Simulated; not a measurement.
# Nb2P2S, r2SCAN: a self-consistent calculation at fixed positions

Program: an electronic-structure code (development build), plane waves with its own PAW datasets. The cell is a crystal's, with a point defect. It was generated, and needn't be a real material.

## Input

Lengths are in Å, energies in eV and positions fractional. Keys for the starting density, mixing and convergence are left out.

```yaml
crystal:
  lattice:
    - [-3.7e-05, 4.1e-05, 4.872767]
    - [3.545679, -6.9e-05, -2.7e-05]
    - [1.772739, 6.126081, -2.436345]
  atoms:
    - { symbol: Nb, position: [0.667921, 0.897053, 0.27182] }
    - { symbol: Nb, position: [0.372356, 0.176266, 0.747768] }
    - { symbol: P, position: [0.198555, 0.531496, 0.005526] }
    - { symbol: P, position: [0.774347, 0.495017, 0.03047] }
    - { symbol: S, position: [0.203463, 0.820633, 0.420636] }
kpoints:
  mp_grid: { grid: [4, 5, 3], shift: [0.5, 0.5, 0.0] }
magnetization:
  spin_polarized: false
scf:
  occupations: { method: fermi_dirac }
  lower_state_search: "off"
hamiltonian:
  pseudopotentials: { kind: paw }
  xc: r2scan
basis:
  ecutwfc: 500
```

## Result

- Free energy: -11553.2800 eV per cell, -2310.6560 eV per atom (its zero depends on the PAW datasets)
- Energy extrapolated to zero smearing: -11553.2445 eV per cell
- Valence electrons: 42
- k-points at the start of the run: 30
- Spin: not polarised

Electrons near each atom are the smooth valence density's integral over a sphere (radii in Å: Nb 1.40, P 1.39, S 1.32). The spheres may overlap, only waves up to 11 Å⁻¹ are summed, and the values aren't ionic charges.

| Atom | Electrons |
|---|---|
| Nb 1 | 11.18 |
| Nb 2 | 10.99 |
| P 3 | 4.62 |
| P 4 | 4.85 |
| S 5 | 5.43 |

Long-wave Fourier components of the smooth valence density, as its integral over the cell times exp(-iG·r), in electrons:

| h k l | d, Å | Re | Im |
|---|---|---|---|
| 0 0 1 | 6.126 | 1.87 | -3.14 |
| 1 0 0 | 4.528 | -8.48 | -2.43 |
| 1 0 -1 | 4.528 | -12.4 | 5.18 |
| 0 1 0 | 3.406 | 6.41 | 0.93 |
| 0 1 1 | 3.406 | 6.32 | -5.43 |
| 1 0 1 | 3.130 | 10.7 | -0.14 |
| 1 0 -2 | 3.130 | 8.26 | -2.22 |
| 0 0 2 | 3.063 | -8.53 | 3.13 |
| 1 -1 -1 | 2.867 | -10.8 | -1.73 |
| 1 1 0 | 2.867 | -9.81 | 4.09 |
| 0 1 -1 | 2.678 | -13.4 | 0.31 |
| 0 1 2 | 2.677 | -11.6 | 5.50 |
| 1 -1 0 | 2.597 | 0.32 | -1.18 |
| 1 1 -1 | 2.597 | -1.53 | 1.06 |

This state isn't known to be the ground state.
